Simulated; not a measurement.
# SrZn2Sb2, PBEsol: a self-consistent calculation at fixed positions

Program: an electronic-structure code (development build), plane waves with its own PAW datasets. The cell is a known structure type with other elements put in, at an estimated volume. It was generated, and needn't be a real material.

## Input

Lengths are in Å, energies in eV and positions fractional. Keys for the starting density, mixing and convergence are left out.

```yaml
crystal:
  lattice:
    - [2.233642, 3.868778, 0.0]
    - [-2.233642, 3.868778, 0.0]
    - [0.0, 0.0, 7.420493]
  atoms:
    - { symbol: Sr, position: [0.0, 0.0, 0.0] }
    - { symbol: Zn, position: [0.3333, 0.3334, 0.6308] }
    - { symbol: Zn, position: [0.6667, 0.6666, 0.3692] }
    - { symbol: Sb, position: [0.3333, 0.3334, 0.2508] }
    - { symbol: Sb, position: [0.6667, 0.6666, 0.7492] }
kpoints:
  mp_grid: { grid: [5, 5, 3], shift: [0.0, 0.0, 0.0] }
magnetization:
  spin_polarized: false
scf:
  occupations: { method: fermi_dirac }
  lower_state_search: "off"
hamiltonian:
  pseudopotentials: { kind: paw }
  xc: pbesol
basis:
  ecutwfc: 420
```

## Result

- Free energy: -22872.3746 eV per cell, -4574.4749 eV per atom (its zero depends on the PAW datasets)
- Energy extrapolated to zero smearing: -22872.3691 eV per cell
- Valence electrons: 64
- k-points at the start of the run: 24
- Spin: not polarised

Electrons near each atom are the smooth valence density's integral over a sphere (radii in Å: Sr 1.40, Zn 1.40, Sb 1.40). The spheres may overlap, only waves up to 11 Å⁻¹ are summed, and the values aren't ionic charges.

| Atom | Electrons |
|---|---|
| Sr 1 | 8.14 |
| Zn 2 | 11.16 |
| Zn 3 | 11.16 |
| Sb 4 | 13.28 |
| Sb 5 | 13.28 |

Long-wave Fourier components of the smooth valence density, as its integral over the cell times exp(-iG·r), in electrons:

| h k l | d, Å | Re | Im |
|---|---|---|---|
| 0 0 1 | 7.420 | -6.84 | 0.00 |
| 0 1 0 | 3.869 | -14.3 | 0.00 |
| 1 0 0 | 3.869 | -14.2 | 0.00 |
| 1 1 0 | 3.869 | -14.2 | 0.00 |
| 0 0 2 | 3.710 | -16.5 | 0.00 |
| 0 1 1 | 3.430 | 5.78 | 0.00 |
| 0 1 -1 | 3.430 | 17.2 | 0.00 |
| 1 1 1 | 3.430 | 17.2 | 0.00 |
| 1 1 -1 | 3.430 | 5.77 | 0.00 |
| 1 0 1 | 3.430 | 5.77 | 0.00 |
| 1 0 -1 | 3.430 | 17.2 | 0.00 |
| 0 1 2 | 2.678 | -0.84 | 0.00 |
| 0 1 -2 | 2.678 | 26.1 | 0.00 |
| 1 0 2 | 2.678 | -0.86 | 0.00 |

This state isn't known to be the ground state.
